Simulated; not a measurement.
# Tl3Sc9B3, r2SCAN: a self-consistent calculation at fixed positions

Program: an electronic-structure code (development build), plane waves with its own PAW datasets. The cell is a slab in vacuum. It was generated, and needn't be a real material.

## Input

Lengths are in Å, energies in eV and positions fractional. Keys for the starting density, mixing and convergence are left out.

```yaml
crystal:
  lattice:
    - [6.360397, 0.0, 0.0]
    - [-0.018108, -4.497367, 0.0]
    - [0.0, 0.0, 20.124619]
  atoms:
    - { symbol: Tl, position: [0.130474, 0.967926, 0.025777] }
    - { symbol: Tl, position: [0.624434, 0.915433, 0.206131] }
    - { symbol: Tl, position: [0.150004, 0.052903, 0.358717] }
    - { symbol: Sc, position: [0.369475, 0.506734, 0.111548] }
    - { symbol: Sc, position: [0.832364, 0.471159, 0.274883] }
    - { symbol: Sc, position: [0.346719, 0.508071, 0.42703] }
    - { symbol: Sc, position: [0.849163, 0.515536, 0.126541] }
    - { symbol: Sc, position: [0.380296, 0.482212, 0.272893] }
    - { symbol: Sc, position: [0.867077, 0.498215, 0.427442] }
    - { symbol: Sc, position: [0.615315, 0.014966, 0.036215] }
    - { symbol: Sc, position: [0.162997, 0.993722, 0.211723] }
    - { symbol: Sc, position: [0.640798, 0.976588, 0.346387] }
    - { symbol: B, position: [0.642787, 0.494012, 0.037454] }
    - { symbol: B, position: [0.158229, 0.538653, 0.200582] }
    - { symbol: B, position: [0.612794, 0.447302, 0.366119] }
kpoints:
  mp_grid: { grid: [3, 4, 1], shift: [0.5, 0.5, 0.0] }
magnetization:
  spin_polarized: false
scf:
  occupations: { method: fermi_dirac, width: 0.0125 }
  lower_state_search: "off"
hamiltonian:
  pseudopotentials: { kind: paw }
  xc: r2scan
basis:
  ecutwfc: 500
```

## Result

- Free energy: -54107.2962 eV per cell, -3607.1531 eV per atom (its zero depends on the PAW datasets)
- Energy extrapolated to zero smearing: -54107.2917 eV per cell
- Valence electrons: 147
- k-points at the start of the run: 6
- Spin: not polarised

Electrons near each atom are the smooth valence density's integral over a sphere (radii in Å: Tl 1.40, Sc 1.40, B 1.15). The spheres may overlap, only waves up to 11 Å⁻¹ are summed, and the values aren't ionic charges.

| Atom | Electrons |
|---|---|
| Tl 1 | 11.27 |
| Tl 2 | 11.66 |
| Tl 3 | 11.57 |
| Sc 4 | 9.65 |
| Sc 5 | 9.72 |
| Sc 6 | 9.64 |
| Sc 7 | 9.62 |
| Sc 8 | 9.95 |
| Sc 9 | 9.66 |
| Sc 10 | 9.60 |
| Sc 11 | 9.78 |
| Sc 12 | 9.77 |
| B 13 | 2.75 |
| B 14 | 3.14 |
| B 15 | 3.25 |

Long-wave Fourier components of the smooth valence density, as its integral over the cell times exp(-iG·r), in electrons:

| h k l | d, Å | Re | Im |
|---|---|---|---|
| 0 0 1 | 20.125 | 10.1 | -97.6 |
| 0 0 2 | 10.062 | -10.7 | 3.98 |
| 0 0 3 | 6.708 | 17.1 | -22.1 |
| 1 0 0 | 6.360 | -6.46 | -0.41 |
| 1 0 1 | 6.065 | -1.59 | 5.91 |
| 1 0 -1 | 6.065 | -3.36 | -5.27 |
| 1 0 2 | 5.376 | 4.12 | 0.24 |
| 1 0 -2 | 5.376 | 1.72 | -4.21 |
| 0 0 4 | 5.031 | -0.41 | -2.26 |
| 1 0 3 | 4.615 | -2.16 | 0.04 |
| 1 0 -3 | 4.615 | -1.52 | 0.42 |
| 0 1 0 | 4.497 | -4.41 | 3.24 |
| 0 1 1 | 4.389 | 16.3 | 11.0 |
| 0 1 -1 | 4.389 | 11.9 | -0.37 |

This state isn't known to be the ground state.
